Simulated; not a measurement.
# RbHgF3, LDA: a self-consistent calculation at fixed positions

Program: an electronic-structure code (development build), plane waves with its own PAW datasets. The cell matches entry 1527534 of the Crystallography Open Database, at 1.000 times its volume per atom.

## Input

Lengths are in Å, energies in eV and positions fractional. Keys for the starting density, mixing and convergence are left out.

```yaml
crystal:
  lattice:
    - [4.469887, 0.0, 0.0]
    - [0.0, 4.469887, 0.0]
    - [0.0, 0.0, 4.469887]
  atoms:
    - { symbol: Rb, position: [0.0, 0.0, 0.0] }
    - { symbol: Hg, position: [0.5, 0.5, 0.5] }
    - { symbol: F, position: [0.0, 0.5, 0.5] }
    - { symbol: F, position: [0.5, 0.0, 0.5] }
    - { symbol: F, position: [0.5, 0.5, 0.0] }
kpoints:
  mp_grid: { grid: [4, 4, 4], shift: [0.0, 0.0, 0.0] }
magnetization:
  spin_polarized: false
scf:
  occupations: { method: fermi_dirac }
  lower_state_search: "off"
hamiltonian:
  pseudopotentials: { kind: paw }
  xc: lda
basis:
  ecutwfc: 420
```

## Result

- Free energy: -19075.8271 eV per cell, -3815.1654 eV per atom (its zero depends on the PAW datasets)
- Energy extrapolated to zero smearing: -19075.8229 eV per cell
- Valence electrons: 50
- k-points at the start of the run: 10
- Spin: not polarised

Electrons near each atom are the smooth valence density's integral over a sphere (radii in Å: Rb 1.40, Hg 1.40, F 0.96). The spheres may overlap, only waves up to 11 Å⁻¹ are summed, and the values aren't ionic charges.

| Atom | Electrons |
|---|---|
| Rb 1 | 7.42 |
| Hg 2 | 18.54 |
| F 3 | 6.65 |
| F 4 | 6.65 |
| F 5 | 6.65 |

Long-wave Fourier components of the smooth valence density, as its integral over the cell times exp(-iG·r), in electrons:

| h k l | d, Å | Re | Im |
|---|---|---|---|
| 0 0 1 | 4.470 | -16.1 | 0.00 |
| 0 1 0 | 4.470 | -16.1 | 0.00 |
| 1 0 0 | 4.470 | -16.1 | 0.00 |
| 0 1 1 | 3.161 | 11.8 | 0.00 |
| 0 1 -1 | 3.161 | 11.8 | 0.00 |
| 1 0 1 | 3.161 | 11.8 | 0.00 |
| 1 0 -1 | 3.161 | 11.8 | 0.00 |
| 1 1 0 | 3.161 | 11.8 | 0.00 |
| 1 -1 0 | 3.161 | 11.8 | 0.00 |
| 1 1 1 | 2.581 | 7.38 | 0.00 |
| 1 1 -1 | 2.581 | 7.38 | 0.00 |
| 1 -1 1 | 2.581 | 7.38 | 0.00 |
| 1 -1 -1 | 2.581 | 7.38 | 0.00 |
| 0 0 2 | 2.235 | 25.0 | 0.00 |

This state isn't known to be the ground state.
